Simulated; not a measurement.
# La2Al2B2, LDA: a self-consistent calculation at fixed positions

Program: an electronic-structure code (development build), plane waves with its own PAW datasets. The cell is a known structure type with other elements put in, then strained and with its atoms displaced. It was generated, and needn't be a real material.

## Input

Lengths are in Å, energies in eV and positions fractional. Keys for the starting density, mixing and convergence are left out.

```yaml
crystal:
  lattice:
    - [3.555031, -0.00462, -0.003576]
    - [1.787548, -7.72218, 0.014916]
    - [0.003465, 0.007452, -3.436437]
  atoms:
    - { symbol: La, position: [0.936036, 0.168302, 0.803399] }
    - { symbol: La, position: [0.079009, 0.815446, 0.263006] }
    - { symbol: Al, position: [0.313697, 0.401167, 0.266466] }
    - { symbol: Al, position: [0.752798, 0.614957, 0.765497] }
    - { symbol: B, position: [0.529523, 0.080258, 0.189578] }
    - { symbol: B, position: [0.53437, 0.904106, 0.706289] }
kpoints:
  mp_grid: { grid: [5, 3, 5], shift: [0.5, 0.0, 0.0] }
magnetization:
  spin_polarized: false
scf:
  occupations: { method: fermi_dirac }
  lower_state_search: "off"
hamiltonian:
  pseudopotentials: { kind: paw }
  xc: lda
basis:
  ecutwfc: 420
```

## Result

- Free energy: -13474.4303 eV per cell, -2245.7384 eV per atom (its zero depends on the PAW datasets)
- Energy extrapolated to zero smearing: -13474.3762 eV per cell
- Valence electrons: 34
- k-points at the start of the run: 38
- Spin: not polarised

Electrons near each atom are the smooth valence density's integral over a sphere (radii in Å: La 1.40, Al 1.40, B 1.15). The spheres may overlap, only waves up to 11 Å⁻¹ are summed, and the values aren't ionic charges.

| Atom | Electrons |
|---|---|
| La 1 | 8.77 |
| La 2 | 8.79 |
| Al 3 | 2.08 |
| Al 4 | 2.26 |
| B 5 | 2.96 |
| B 6 | 2.89 |

Long-wave Fourier components of the smooth valence density, as its integral over the cell times exp(-iG·r), in electrons:

| h k l | d, Å | Re | Im |
|---|---|---|---|
| 0 1 0 | 7.720 | 9.20 | 0.86 |
| 0 2 0 | 3.860 | -4.80 | -0.62 |
| 1 1 0 | 3.466 | 4.42 | 0.75 |
| 1 0 0 | 3.462 | 5.56 | 0.36 |
| 0 0 1 | 3.436 | 1.43 | -0.20 |
| 0 1 -1 | 3.144 | -4.56 | -2.39 |
| 0 1 1 | 3.134 | 6.01 | -1.78 |
| 1 2 0 | 2.929 | -1.89 | -0.22 |
| 1 -1 0 | 2.921 | -1.43 | 0.43 |
| 0 3 0 | 2.573 | -5.96 | -0.97 |
| 0 2 -1 | 2.572 | -3.30 | -2.06 |
| 0 2 1 | 2.561 | 2.80 | -1.38 |
| 1 0 1 | 2.443 | -1.90 | 0.47 |
| 1 1 1 | 2.442 | 4.66 | -0.62 |

This state isn't known to be the ground state.
